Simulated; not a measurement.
# BaMg2Li2Si2, r2SCAN: a self-consistent calculation at fixed positions

Program: an electronic-structure code (development build), plane waves with its own PAW datasets. The cell is strained, with displaced atoms. It was generated, and needn't be a real material.

## Input

Lengths are in Å, energies in eV and positions fractional. Keys for the starting density, mixing and convergence are left out.

```yaml
crystal:
  lattice:
    - [2.353622, 4.049343, -0.046088]
    - [-2.387994, 4.069188, -0.010136]
    - [-2.444734, 1.301433, 8.930935]
  atoms:
    - { symbol: Ba, position: [0.014835, 0.994475, 0.000428] }
    - { symbol: Mg, position: [0.891837, 0.258115, 0.597489] }
    - { symbol: Mg, position: [0.14811, 0.726382, 0.398593] }
    - { symbol: Li, position: [0.423289, 0.149957, 0.290947] }
    - { symbol: Li, position: [0.585691, 0.838172, 0.709861] }
    - { symbol: Si, position: [0.776748, 0.495451, 0.280331] }
    - { symbol: Si, position: [0.226184, 0.532092, 0.726489] }
kpoints:
  mp_grid: { grid: [5, 5, 2], shift: [0.5, 0.0, 0.0] }
magnetization:
  spin_polarized: false
scf:
  occupations: { method: methfessel_paxton, width: 0.0127 }
  lower_state_search: "off"
hamiltonian:
  pseudopotentials: { kind: paw }
  xc: r2scan
basis:
  ecutwfc: 500
```

## Result

- Free energy: -11508.0078 eV per cell, -1644.0011 eV per atom (its zero depends on the PAW datasets)
- Energy extrapolated to zero smearing: -11508.0078 eV per cell
- Valence electrons: 44
- k-points at the start of the run: 26
- Spin: not polarised

Electrons near each atom are the smooth valence density's integral over a sphere (radii in Å: Ba 1.40, Mg 1.40, Li 1.40, Si 1.40). The spheres may overlap, only waves up to 11 Å⁻¹ are summed, and the values aren't ionic charges.

| Atom | Electrons |
|---|---|
| Ba 1 | 7.34 |
| Mg 2 | 8.85 |
| Mg 3 | 8.85 |
| Li 4 | 2.69 |
| Li 5 | 2.70 |
| Si 6 | 3.15 |
| Si 7 | 3.13 |

Long-wave Fourier components of the smooth valence density, as its integral over the cell times exp(-iG·r), in electrons:

| h k l | d, Å | Re | Im |
|---|---|---|---|
| 0 0 1 | 8.921 | -9.36 | -0.17 |
| 0 0 2 | 4.460 | 2.28 | 0.32 |
| 0 1 1 | 4.066 | 12.0 | 0.64 |
| 1 1 0 | 4.021 | 11.5 | -1.12 |
| 1 0 0 | 4.020 | 13.1 | -1.75 |
| 1 0 -1 | 3.924 | 1.67 | -0.28 |
| 0 1 0 | 3.921 | 1.76 | 0.56 |
| 1 1 1 | 3.869 | 2.60 | 0.27 |
| 0 1 2 | 3.511 | -7.40 | -1.41 |
| 1 1 -1 | 3.492 | -7.81 | 0.80 |
| 1 0 1 | 3.452 | -8.40 | 1.20 |
| 1 0 -2 | 3.276 | -0.34 | 0.65 |
| 0 1 -1 | 3.250 | -0.13 | -0.08 |
| 1 1 2 | 3.213 | -0.61 | 0.02 |

This state isn't known to be the ground state.
